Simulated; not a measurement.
# S8Cd2Al4, BLYP: a self-consistent calculation at fixed positions

Program: an electronic-structure code (development build), plane waves with its own PAW datasets. The cell is strained, with displaced atoms. It was generated, and needn't be a real material.

## Input

Lengths are in Å, energies in eV and positions fractional. Keys for the starting density, mixing and convergence are left out.

```yaml
crystal:
  lattice:
    - [-2.756206, 2.757222, 5.117106]
    - [5.513027, 0.001551, -0.000504]
    - [2.759308, 8.265367, -5.112038]
  atoms:
    - { symbol: S, position: [0.321908, 0.404087, 0.050391] }
    - { symbol: S, position: [0.806216, 0.372761, 0.562887] }
    - { symbol: S, position: [0.199368, 0.08951, 0.440231] }
    - { symbol: S, position: [0.656691, 0.094188, 0.930188] }
    - { symbol: S, position: [0.080246, 0.862945, 0.817349] }
    - { symbol: S, position: [0.574719, 0.860607, 0.328344] }
    - { symbol: S, position: [0.441032, 0.634867, 0.67242] }
    - { symbol: S, position: [0.948693, 0.62621, 0.181686] }
    - { symbol: Cd, position: [0.251989, 0.45898, 0.264064] }
    - { symbol: Cd, position: [0.782702, 0.528165, 0.75499] }
    - { symbol: Al, position: [0.127187, 0.272631, 0.617007] }
    - { symbol: Al, position: [0.612816, 0.254807, 0.126226] }
    - { symbol: Al, position: [0.99424, 0.981939, 0.986659] }
    - { symbol: Al, position: [0.504605, 0.023558, 0.476737] }
kpoints:
  mp_grid: { grid: [3, 4, 2], shift: [0.5, 0.0, 0.0] }
magnetization:
  spin_polarized: false
scf:
  occupations: { method: fermi_dirac }
hamiltonian:
  pseudopotentials: { kind: paw }
  xc: blyp
basis:
  ecutwfc: 420
```

## Result

- Free energy: -25967.2695 eV per cell, -1854.8050 eV per atom (its zero depends on the PAW datasets)
- Energy extrapolated to zero smearing: -25967.2695 eV per cell
- Valence electrons: 100
- k-points at the start of the run: 14
- Spin: not polarised

Electrons near each atom are the smooth valence density's integral over a sphere (radii in Å: S 1.32, Cd 1.40, Al 1.40). The spheres may overlap, only waves up to 11 Å⁻¹ are summed, and the values aren't ionic charges.

| Atom | Electrons |
|---|---|
| S 1 | 5.41 |
| S 2 | 5.50 |
| S 3 | 5.62 |
| S 4 | 5.35 |
| S 5 | 5.61 |
| S 6 | 5.48 |
| S 7 | 5.45 |
| S 8 | 5.45 |
| Cd 9 | 19.09 |
| Cd 10 | 19.17 |
| Al 11 | 2.12 |
| Al 12 | 2.08 |
| Al 13 | 2.17 |
| Al 14 | 2.65 |

Long-wave Fourier components of the smooth valence density, as its integral over the cell times exp(-iG·r), in electrons:

| h k l | d, Å | Re | Im |
|---|---|---|---|
| 0 0 1 | 9.700 | -1.78 | 0.59 |
| 1 0 0 | 5.803 | 1.58 | -1.10 |
| 1 0 -1 | 5.116 | 33.7 | -1.98 |
| 1 0 1 | 4.854 | -29.4 | 7.09 |
| 1 -1 -1 | 4.854 | -30.3 | 1.32 |
| 0 1 0 | 4.853 | -29.8 | -1.40 |
| 0 0 2 | 4.850 | -28.3 | 2.48 |
| 0 1 1 | 4.795 | -6.62 | 0.81 |
| 1 -1 0 | 4.793 | 2.54 | -1.43 |
| 1 -1 -2 | 3.996 | -2.24 | 0.41 |
| 0 1 -1 | 3.994 | 6.56 | 0.78 |
| 0 1 2 | 3.899 | 30.0 | 1.06 |
| 1 -1 1 | 3.897 | 29.7 | -6.78 |
| 1 0 -2 | 3.835 | -6.34 | 0.25 |

This state isn't known to be the ground state.
